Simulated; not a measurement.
# SeS7Sr4Si2, a composed functional: a self-consistent calculation at fixed positions

Program: an electronic-structure code (development build), plane waves with its own PAW datasets. The cell is a crystal's, with a point defect. It was generated, and needn't be a real material.

## Input

Lengths are in Å, energies in eV and positions fractional. Keys for the starting density, mixing and convergence are left out.

```yaml
crystal:
  lattice:
    - [-9.840162, -0.003268, 0.001446]
    - [-0.002196, -5.045391, 3.543063]
    - [0.001154, 5.051985, 3.552444]
  atoms:
    - { symbol: Se, position: [0.449841, 0.121153, 0.54991] }
    - { symbol: S, position: [0.565535, 0.522258, 0.080185] }
    - { symbol: S, position: [0.049802, 0.211247, 0.597513] }
    - { symbol: S, position: [0.960402, 0.605208, 0.186536] }
    - { symbol: Sr, position: [0.728782, 0.385622, 0.736513] }
    - { symbol: Sr, position: [0.222732, 0.760276, 0.348365] }
    - { symbol: S, position: [0.778216, 0.872087, 0.67425] }
    - { symbol: S, position: [0.230353, 0.732149, 0.798443] }
    - { symbol: Si, position: [0.707987, 0.77199, 0.354193] }
    - { symbol: Si, position: [0.238272, 0.318373, 0.757571] }
    - { symbol: S, position: [0.740726, 0.114937, 0.285807] }
    - { symbol: S, position: [0.240919, 0.204608, 0.096419] }
    - { symbol: Sr, position: [0.029676, 0.018684, 0.019902] }
    - { symbol: Sr, position: [0.491074, 0.955044, 0.041281] }
kpoints:
  mp_grid: { grid: [2, 3, 3], shift: [0.0, 0.0, 0.5] }
magnetization:
  spin_polarized: false
scf:
  occupations: { method: fermi_dirac, width: 0.0147 }
  lower_state_search: "off"
hamiltonian:
  pseudopotentials: { kind: paw }
  xc: { exchange: pbe, correlation: lyp }
basis:
  ecutwfc: 420
```

## Result

- Free energy: -27253.6378 eV per cell, -1946.6884 eV per atom (its zero depends on the PAW datasets)
- Energy extrapolated to zero smearing: -27253.6378 eV per cell
- Valence electrons: 106
- k-points at the start of the run: 10
- Spin: not polarised

Electrons near each atom are the smooth valence density's integral over a sphere (radii in Å: Se 1.40, S 1.32, Sr 1.40, Si 1.40). The spheres may overlap, only waves up to 11 Å⁻¹ are summed, and the values aren't ionic charges.

| Atom | Electrons |
|---|---|
| Se 1 | 15.06 |
| S 2 | 5.39 |
| S 3 | 5.41 |
| S 4 | 5.24 |
| Sr 5 | 8.11 |
| Sr 6 | 8.05 |
| S 7 | 5.52 |
| S 8 | 5.37 |
| Si 9 | 3.57 |
| Si 10 | 3.34 |
| S 11 | 5.40 |
| S 12 | 5.51 |
| Sr 13 | 8.26 |
| Sr 14 | 8.09 |

Long-wave Fourier components of the smooth valence density, as its integral over the cell times exp(-iG·r), in electrons:

| h k l | d, Å | Re | Im |
|---|---|---|---|
| 1 0 0 | 9.840 | -7.62 | -5.15 |
| 0 0 1 | 5.811 | -0.77 | 0.69 |
| 0 1 0 | 5.800 | 19.7 | -6.46 |
| 0 1 -1 | 5.049 | -14.1 | 9.28 |
| 1 0 -1 | 5.004 | 9.39 | 2.00 |
| 1 0 1 | 5.003 | 4.43 | -3.28 |
| 1 1 0 | 4.998 | -5.05 | -0.07 |
| 1 -1 0 | 4.995 | -8.59 | -12.9 |
| 2 0 0 | 4.920 | 0.21 | -3.80 |
| 1 1 -1 | 4.493 | 5.98 | -10.2 |
| 1 -1 1 | 4.491 | 13.7 | 7.32 |
| 2 0 -1 | 3.755 | 7.32 | -3.72 |
| 2 0 1 | 3.755 | 3.09 | -11.9 |
| 2 1 0 | 3.753 | 14.9 | -2.13 |

This state isn't known to be the ground state.
